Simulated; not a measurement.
# MnNbF6, r2SCAN +U: a self-consistent calculation at fixed positions

Program: an electronic-structure code (development build), plane waves with its own PAW datasets. The cell is strained, with displaced atoms. It was generated, and needn't be a real material.

## Input

Lengths are in Å, energies in eV and positions fractional. Keys for the starting density, mixing and convergence are left out.

```yaml
crystal:
  lattice:
    - [5.128662, -0.011962, 0.116657]
    - [-2.57469, 4.800221, -0.170326]
    - [0.110883, -3.311424, 4.96225]
  atoms:
    - { symbol: Mn, position: [0.49536, 0.989825, 0.488671], spin: 4.5 }
    - { symbol: Nb, position: [0.006851, 0.006159, 0.998756], spin: -1.0 }
    - { symbol: F, position: [0.336365, 0.478521, 0.240051] }
    - { symbol: F, position: [0.759204, 0.104174, 0.244872] }
    - { symbol: F, position: [0.140037, 0.901191, 0.245025] }
    - { symbol: F, position: [0.656936, 0.527048, 0.762241] }
    - { symbol: F, position: [0.245194, 0.897765, 0.757859] }
    - { symbol: F, position: [0.859416, 0.095382, 0.757646] }
kpoints:
  mp_grid: { grid: [4, 5, 4], shift: [0.0, 0.5, 0.0] }
magnetization:
  spin_polarized: true
scf:
  occupations: { method: cold, width: 0.0103 }
hamiltonian:
  pseudopotentials: { kind: paw }
  xc: r2scan
  hubbard:
    projectors: all-electron-ortho-atomic
    sites: [{ species: Mn, l: d, u_eff: 2.78 }]
basis:
  ecutwfc: 500
```

## Result

- Free energy: -13333.2264 eV per cell, -1666.6533 eV per atom (its zero depends on the PAW datasets)
- Energy extrapolated to zero smearing: -13333.2264 eV per cell
- Valence electrons: 70
- k-points at the start of the run: 42
- Spin: collinear
- Total spin moment of the cell: about 4.0 μB

Electrons near each atom are the smooth valence density's integral over a sphere (radii in Å: Mn 1.40, Nb 1.40, F 0.96). The spheres may overlap, only waves up to 11 Å⁻¹ are summed, and the values aren't ionic charges. The spin moments are the program's own, from other spheres that don't overlap.

| Atom | Electrons | Spin moment, μB |
|---|---|---|
| Mn 1 | 14.02 | 4.22 |
| Nb 2 | 11.92 | -0.43 |
| F 3 | 6.81 | -0.01 |
| F 4 | 6.80 | 0.02 |
| F 5 | 6.76 | 0.01 |
| F 6 | 6.77 | -0.01 |
| F 7 | 6.80 | 0.02 |
| F 8 | 6.76 | -0.01 |

Eigenvalues of the Hubbard occupation matrices (spin up; spin down):

- Mn 1 3d: 0.99 0.99 1.00 1.00 1.00; 0.02 0.02 0.02 0.06 0.07

Long-wave Fourier components of the smooth valence density, as the integral over the cell of the density times exp(-iG·r), in electrons:

| h k l | d, Å | Re | Im |
|---|---|---|---|
| 0 0 1 | 4.880 | -1.04 | -0.82 |
| 0 1 -1 | 4.617 | -0.88 | -0.42 |
| 1 0 0 | 4.333 | -1.37 | -0.84 |
| 1 -1 0 | 4.251 | -1.04 | 0.73 |
| 1 -1 1 | 3.958 | 27.2 | 0.84 |
| 0 1 0 | 3.925 | 27.5 | 0.69 |
| 1 0 -1 | 3.814 | 27.0 | -0.44 |
| 0 1 -2 | 2.976 | 10.1 | -1.55 |
| 1 0 1 | 2.866 | 9.45 | 0.47 |
| 1 -1 -1 | 2.764 | 10.2 | -1.49 |
| 1 -2 1 | 2.714 | 2.11 | -0.13 |
| 1 1 -1 | 2.707 | 1.82 | -0.26 |
| 2 -1 0 | 2.562 | 2.15 | 0.09 |
| 1 -1 2 | 2.529 | -4.51 | -1.19 |

This state isn't known to be the ground state.
